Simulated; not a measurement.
# Br8Ge2, PBE with spin-orbit coupling: a self-consistent calculation at fixed positions

Program: an electronic-structure code (development build), plane waves with its own PAW datasets. The cell is a known structure type with other elements put in, at an estimated volume. It was generated, and needn't be a real material.

## Input

Lengths are in Å, energies in eV and positions fractional. Keys for the starting density, mixing and convergence are left out.

```yaml
crystal:
  lattice:
    - [-4.31053, 4.31053, 3.887]
    - [4.31053, -4.31053, 3.887]
    - [4.31053, 4.31053, -3.887]
  atoms:
    - { symbol: Br, position: [0.361, 0.804, 0.557] }
    - { symbol: Br, position: [0.804, 0.747, 0.443] }
    - { symbol: Br, position: [0.747, 0.804, 0.943] }
    - { symbol: Br, position: [0.804, 0.361, 0.057] }
    - { symbol: Br, position: [0.639, 0.196, 0.443] }
    - { symbol: Br, position: [0.196, 0.639, 0.943] }
    - { symbol: Br, position: [0.253, 0.196, 0.057] }
    - { symbol: Br, position: [0.196, 0.253, 0.557] }
    - { symbol: Ge, position: [0.125, 0.875, 0.25] }
    - { symbol: Ge, position: [0.875, 0.125, 0.75] }
kpoints:
  mp_grid: { grid: [3, 3, 3], shift: [0.5, 0.5, 0.5] }
magnetization:
  noncollinear: true
  spin_orbit: true
scf:
  occupations: { method: cold, width: 0.1195 }
hamiltonian:
  pseudopotentials: { kind: paw_fr }
  xc: pbe
basis:
  ecutwfc: 420
```

## Result

- Free energy: -30859.2253 eV per cell, -3085.9225 eV per atom (its zero depends on the PAW datasets)
- Energy extrapolated to zero smearing: -30859.2233 eV per cell
- Valence electrons: 84
- k-points at the start of the run: 6
- Spin: spinor wavefunctions, with every site's spin moment under 0.01 μB

Electrons near each atom are the smooth valence density's integral over a sphere (radii in Å: Br 1.40, Ge 1.40). The spheres may overlap, only waves up to 11 Å⁻¹ are summed, and the values aren't ionic charges.

| Atom | Electrons |
|---|---|
| Br 1 | 5.93 |
| Br 2 | 5.93 |
| Br 3 | 5.93 |
| Br 4 | 5.93 |
| Br 5 | 5.93 |
| Br 6 | 5.93 |
| Br 7 | 5.93 |
| Br 8 | 5.93 |
| Ge 9 | 12.42 |
| Ge 10 | 12.42 |

Long-wave Fourier components of the smooth valence density, as its integral over the cell times exp(-iG·r), in electrons:

| h k l | d, Å | Re | Im |
|---|---|---|---|
| 0 1 0 | 5.773 | 17.3 | 0.00 |
| 0 1 -1 | 5.773 | -17.3 | 0.00 |
| 1 0 0 | 5.773 | 17.3 | 0.00 |
| 1 0 -1 | 5.773 | 17.3 | 0.00 |
| 1 -1 1 | 4.311 | -26.4 | 0.00 |
| 1 -1 -1 | 4.311 | 26.4 | 0.00 |
| 0 1 1 | 3.454 | 6.26 | 0.00 |
| 0 1 -2 | 3.454 | -6.26 | 0.00 |
| 1 0 1 | 3.454 | -6.26 | 0.00 |
| 1 0 -2 | 3.454 | -6.26 | 0.00 |
| 1 -2 0 | 3.454 | -6.26 | 0.00 |
| 1 -2 1 | 3.454 | -6.26 | 0.00 |
| 2 -1 0 | 3.454 | -6.26 | 0.00 |
| 2 -1 -1 | 3.454 | 6.26 | 0.00 |

This state isn't known to be the ground state.
